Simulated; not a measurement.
# CdBa2, PBE: a self-consistent calculation at fixed positions

Program: an electronic-structure code (development build), plane waves with its own PAW datasets. The cell is disordered. It was generated, and needn't be a real material.

## Input

Lengths are in Å, energies in eV and positions fractional. Keys for the starting density, mixing and convergence are left out.

```yaml
crystal:
  lattice:
    - [5.306737, -0.651306, 0.825319]
    - [-0.877697, 6.216933, -0.263799]
    - [-0.64637, 0.059836, 4.426662]
  atoms:
    - { symbol: Cd, position: [0.532206, 0.089318, 0.667596] }
    - { symbol: Ba, position: [0.90841, 0.708541, 0.66801] }
    - { symbol: Ba, position: [0.078836, 0.247514, 0.16619] }
kpoints:
  mp_grid: { grid: [4, 3, 4], shift: [0.0, 0.0, 0.5] }
magnetization:
  spin_polarized: false
scf:
  occupations: { method: fermi_dirac }
  lower_state_search: "off"
hamiltonian:
  pseudopotentials: { kind: paw }
  xc: pbe
basis:
  ecutwfc: 420
```

## Result

- Free energy: -20153.6433 eV per cell, -6717.8811 eV per atom (its zero depends on the PAW datasets)
- Energy extrapolated to zero smearing: -20153.5824 eV per cell
- Valence electrons: 40
- k-points at the start of the run: 24
- Spin: not polarised

Electrons near each atom are the smooth valence density's integral over a sphere (radii in Å: Cd 1.40, Ba 1.40). The spheres may overlap, only waves up to 11 Å⁻¹ are summed, and the values aren't ionic charges.

| Atom | Electrons |
|---|---|
| Cd 1 | 18.69 |
| Ba 2 | 7.35 |
| Ba 3 | 7.36 |

Long-wave Fourier components of the smooth valence density, as its integral over the cell times exp(-iG·r), in electrons:

| h k l | d, Å | Re | Im |
|---|---|---|---|
| 0 1 0 | 6.064 | 13.5 | -9.84 |
| 1 0 0 | 5.220 | -5.66 | 3.93 |
| 1 -1 0 | 4.597 | -10.9 | -6.29 |
| 0 0 1 | 4.474 | -8.11 | 14.4 |
| 0 1 -1 | 3.611 | -5.04 | -10.4 |
| 0 1 1 | 3.589 | -6.28 | 9.58 |
| 1 1 0 | 3.525 | -15.9 | 9.16 |
| 1 0 1 | 3.406 | 0.86 | -16.0 |
| 1 0 -1 | 3.387 | 13.3 | 8.82 |
| 1 -1 1 | 3.222 | 17.2 | -6.05 |
| 1 -1 -1 | 3.191 | -3.44 | 17.7 |
| 0 2 0 | 3.032 | -0.66 | -14.0 |
| 1 -2 0 | 2.984 | -14.4 | -9.06 |
| 1 1 1 | 2.769 | -6.66 | -15.2 |

This state isn't known to be the ground state.
